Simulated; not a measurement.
# Bi4La2Au2, BLYP: a self-consistent calculation at fixed positions

Program: an electronic-structure code (development build), plane waves with its own PAW datasets. The cell is a known structure type with other elements put in, at an estimated volume, with no exact symmetry. It was generated, and needn't be a real material.

## Input

Lengths are in Å, energies in eV and positions fractional. Keys for the starting density, mixing and convergence are left out.

```yaml
crystal:
  lattice:
    - [4.61430926, -0.01878634, -0.02120814]
    - [-0.01878634, 4.57040647, 0.05660579]
    - [-0.04558034, 0.121661, 9.56410613]
  atoms:
    - { symbol: Bi, position: [0.259826, 0.249811, 0.831621] }
    - { symbol: Bi, position: [0.769027, 0.761842, 0.176867] }
    - { symbol: La, position: [0.752206, 0.756406, 0.763041] }
    - { symbol: La, position: [0.240936, 0.255992, 0.232471] }
    - { symbol: Bi, position: [0.743277, 0.249679, 0.481443] }
    - { symbol: Bi, position: [0.25242, 0.750365, 0.502678] }
    - { symbol: Au, position: [0.728378, 0.24993, 0.015029] }
    - { symbol: Au, position: [0.223259, 0.773386, 0.994331] }
kpoints:
  mp_grid: { grid: [4, 4, 2], shift: [0.0, 0.5, 0.0] }
magnetization:
  spin_polarized: false
scf:
  occupations: { method: gaussian, width: 0.0204 }
  lower_state_search: "off"
hamiltonian:
  pseudopotentials: { kind: paw }
  xc: blyp
basis:
  ecutwfc: 420
```

## Result

- Free energy: -88593.5587 eV per cell, -11074.1948 eV per atom (its zero depends on the PAW datasets)
- Energy extrapolated to zero smearing: -88593.5576 eV per cell
- Valence electrons: 120
- k-points at the start of the run: 16
- Spin: not polarised

Electrons near each atom are the smooth valence density's integral over a sphere (radii in Å: Bi 1.40, La 1.40, Au 1.40). The spheres may overlap, only waves up to 11 Å⁻¹ are summed, and the values aren't ionic charges.

| Atom | Electrons |
|---|---|
| Bi 1 | 13.10 |
| Bi 2 | 13.10 |
| La 3 | 8.29 |
| La 4 | 8.35 |
| Bi 5 | 12.97 |
| Bi 6 | 12.97 |
| Au 7 | 18.08 |
| Au 8 | 18.09 |

Long-wave Fourier components of the smooth valence density, as its integral over the cell times exp(-iG·r), in electrons:

| h k l | d, Å | Re | Im |
|---|---|---|---|
| 0 0 1 | 9.562 | 23.1 | -2.77 |
| 0 0 2 | 4.781 | 26.5 | 0.71 |
| 1 0 0 | 4.614 | 0.98 | -0.01 |
| 0 1 0 | 4.569 | 3.14 | -0.23 |
| 1 0 -1 | 4.171 | -7.99 | 1.04 |
| 0 1 1 | 4.163 | 5.26 | -0.98 |
| 1 0 1 | 4.141 | 10.7 | -2.22 |
| 0 1 -1 | 4.083 | -0.46 | -0.71 |
| 0 1 2 | 3.345 | 13.2 | -0.81 |
| 1 0 -2 | 3.335 | -14.3 | -0.22 |
| 1 0 2 | 3.305 | 12.8 | -2.07 |
| 0 1 -2 | 3.263 | -9.97 | -0.18 |
| 1 -1 0 | 3.260 | -15.4 | -6.23 |
| 1 1 0 | 3.234 | 16.2 | 4.53 |

This state isn't known to be the ground state.
